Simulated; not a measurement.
# O8Ni2Mn4, PBE: a self-consistent calculation at fixed positions

Program: an electronic-structure code (development build), plane waves with its own PAW datasets. The cell is a slab in vacuum. It was generated, and needn't be a real material.

## Input

Lengths are in Å, energies in eV and positions fractional. Keys for the starting density, mixing and convergence are left out.

```yaml
crystal:
  lattice:
    - [5.987073, 0.0, 0.0]
    - [2.897997, 5.477842, 0.0]
    - [0.0, 0.0, 21.44477443]
  atoms:
    - { symbol: O, position: [0.135143, 0.094681, 0.57350709] }
    - { symbol: O, position: [0.756977, 0.291989, 0.45567937] }
    - { symbol: O, position: [0.268104, 0.26181, 0.46518195] }
    - { symbol: O, position: [0.313433, 0.750002, 0.46078859] }
    - { symbol: O, position: [0.144499, 0.557673, 0.56781126] }
    - { symbol: O, position: [0.761974, 0.756408, 0.46639696] }
    - { symbol: O, position: [0.58599, 0.116933, 0.5732192] }
    - { symbol: O, position: [0.630544, 0.575058, 0.56854104] }
    - { symbol: Ni, position: [0.944644, 0.936135, 0.42774197], spin: 2.0 }
    - { symbol: Ni, position: [0.940983, 0.941172, 0.60363304], spin: 2.0 }
    - { symbol: Mn, position: [0.447443, 0.432663, 0.51397025], spin: 4.5 }
    - { symbol: Mn, position: [0.448026, 0.925578, 0.51558922], spin: 4.5 }
    - { symbol: Mn, position: [0.597315, 0.601058, 0.39636696], spin: 4.5 }
    - { symbol: Mn, position: [0.951791, 0.430386, 0.51149458], spin: 4.5 }
kpoints:
  mp_grid: { grid: [4, 4, 1], shift: [0.5, 0.0, 0.0] }
magnetization:
  spin_polarized: true
scf:
  occupations: { method: fermi_dirac }
hamiltonian:
  pseudopotentials: { kind: paw }
  xc: pbe
efield:
  axis: 3
  dipole_correction: true
basis:
  ecutwfc: 420
```

## Result

- Free energy: -31806.2664 eV per cell, -2271.8762 eV per atom (its zero depends on the PAW datasets)
- Energy extrapolated to zero smearing: -31806.1287 eV per cell
- Valence electrons: 144
- k-points at the start of the run: 8
- Spin: collinear
- Total spin moment of the cell: about 12.0 μB

Electrons near each atom are the smooth valence density's integral over a sphere (radii in Å: O 0.95, Ni 1.38, Mn 1.40). The spheres may overlap, only waves up to 11 Å⁻¹ are summed, and the values aren't ionic charges. The spin moments are the program's own, from other spheres that don't overlap.

| Atom | Electrons | Spin moment, μB |
|---|---|---|
| O 1 | 5.50 | -0.25 |
| O 2 | 5.61 | 0.01 |
| O 3 | 5.57 | -0.01 |
| O 4 | 5.64 | 0.01 |
| O 5 | 5.50 | -0.13 |
| O 6 | 5.62 | 0.01 |
| O 7 | 5.49 | -0.25 |
| O 8 | 5.48 | -0.09 |
| Ni 9 | 17.19 | -1.09 |
| Ni 10 | 17.20 | -1.36 |
| Mn 11 | 14.59 | 2.87 |
| Mn 12 | 14.49 | 3.03 |
| Mn 13 | 13.96 | 3.91 |
| Mn 14 | 14.55 | 2.95 |

Long-wave Fourier components of the smooth valence density, as its integral over the cell times exp(-iG·r), in electrons:

| h k l | d, Å | Re | Im |
|---|---|---|---|
| 0 0 1 | 21.445 | -131 | 2.54 |
| 0 0 2 | 10.722 | 97.6 | -4.16 |
| 0 0 3 | 7.148 | -54.6 | 4.18 |
| 0 1 0 | 5.478 | 4.43 | 12.6 |
| 0 0 4 | 5.361 | 15.7 | -2.54 |
| 0 1 1 | 5.307 | 3.10 | -1.44 |
| 0 1 -1 | 5.307 | -7.35 | -17.6 |
| 1 0 0 | 5.292 | 3.87 | 12.9 |
| 1 1 0 | 5.215 | 16.9 | -1.81 |
| 1 0 1 | 5.138 | 3.00 | -2.67 |
| 1 0 -1 | 5.138 | -6.56 | -16.9 |
| 1 1 1 | 5.067 | -21.1 | 0.37 |
| 1 1 -1 | 5.067 | -3.76 | 4.46 |
| 0 1 2 | 4.878 | -12.9 | -9.27 |

This state isn't known to be the ground state.
